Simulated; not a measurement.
# O4Si2N2, r2SCAN: a self-consistent calculation at fixed positions

Program: an electronic-structure code (development build), plane waves with its own PAW datasets. The cell is disordered. It was generated, and needn't be a real material.

## Input

Lengths are in Å, energies in eV and positions fractional. Keys for the starting density, mixing and convergence are left out.

```yaml
crystal:
  lattice:
    - [4.946406, 0.66465, 0.345697]
    - [0.917125, 4.717817, 0.529832]
    - [-0.303532, -0.080552, 4.624692]
  atoms:
    - { symbol: O, position: [0.074841, 0.9865, 0.059935] }
    - { symbol: O, position: [0.443179, 0.134908, 0.213734] }
    - { symbol: O, position: [0.798048, 0.19315, 0.434268] }
    - { symbol: O, position: [0.981725, 0.372844, 0.762263] }
    - { symbol: Si, position: [0.569658, 0.617462, 0.067691] }
    - { symbol: Si, position: [0.21076, 0.735741, 0.559763] }
    - { symbol: "N", position: [0.459177, 0.199768, 0.740158] }
    - { symbol: "N", position: [0.695139, 0.786809, 0.542214] }
kpoints:
  mp_grid: { grid: [4, 4, 4], shift: [0.5, 0.5, 0.5] }
magnetization:
  spin_polarized: false
scf:
  occupations: { method: fermi_dirac }
  lower_state_search: "off"
hamiltonian:
  pseudopotentials: { kind: paw }
  xc: r2scan
basis:
  ecutwfc: 500
```

## Result

- Free energy: -4294.9438 eV per cell, -536.8680 eV per atom (its zero depends on the PAW datasets)
- Energy extrapolated to zero smearing: -4294.8645 eV per cell
- Valence electrons: 42
- k-points at the start of the run: 32
- Spin: not polarised

Electrons near each atom are the smooth valence density's integral over a sphere (radii in Å: O 0.95, Si 1.40, N 1.02). The spheres may overlap, only waves up to 11 Å⁻¹ are summed, and the values aren't ionic charges.

| Atom | Electrons |
|---|---|
| O 1 | 5.26 |
| O 2 | 5.24 |
| O 3 | 5.22 |
| O 4 | 5.25 |
| Si 5 | 2.48 |
| Si 6 | 2.50 |
| N 7 | 4.11 |
| N 8 | 4.23 |

Long-wave Fourier components of the smooth valence density, as its integral over the cell times exp(-iG·r), in electrons:

| h k l | d, Å | Re | Im |
|---|---|---|---|
| 1 0 0 | 4.730 | -0.21 | 3.07 |
| 0 0 1 | 4.619 | -2.53 | 1.15 |
| 0 1 0 | 4.557 | 7.36 | -8.60 |
| 1 1 0 | 3.996 | -1.53 | -1.44 |
| 0 1 1 | 3.389 | 2.44 | -7.18 |
| 1 0 -1 | 3.348 | 2.66 | -11.5 |
| 1 0 1 | 3.263 | 1.63 | -4.39 |
| 0 1 -1 | 3.116 | 1.30 | 6.70 |
| 1 1 1 | 3.103 | 3.38 | -6.96 |
| 1 1 -1 | 2.947 | -0.40 | 2.25 |
| 1 -1 0 | 2.851 | -2.01 | -2.05 |
| 1 -1 -1 | 2.503 | 6.87 | -4.12 |
| 2 1 0 | 2.451 | 8.15 | -6.68 |
| 1 2 0 | 2.378 | 4.72 | 2.74 |

This state isn't known to be the ground state.
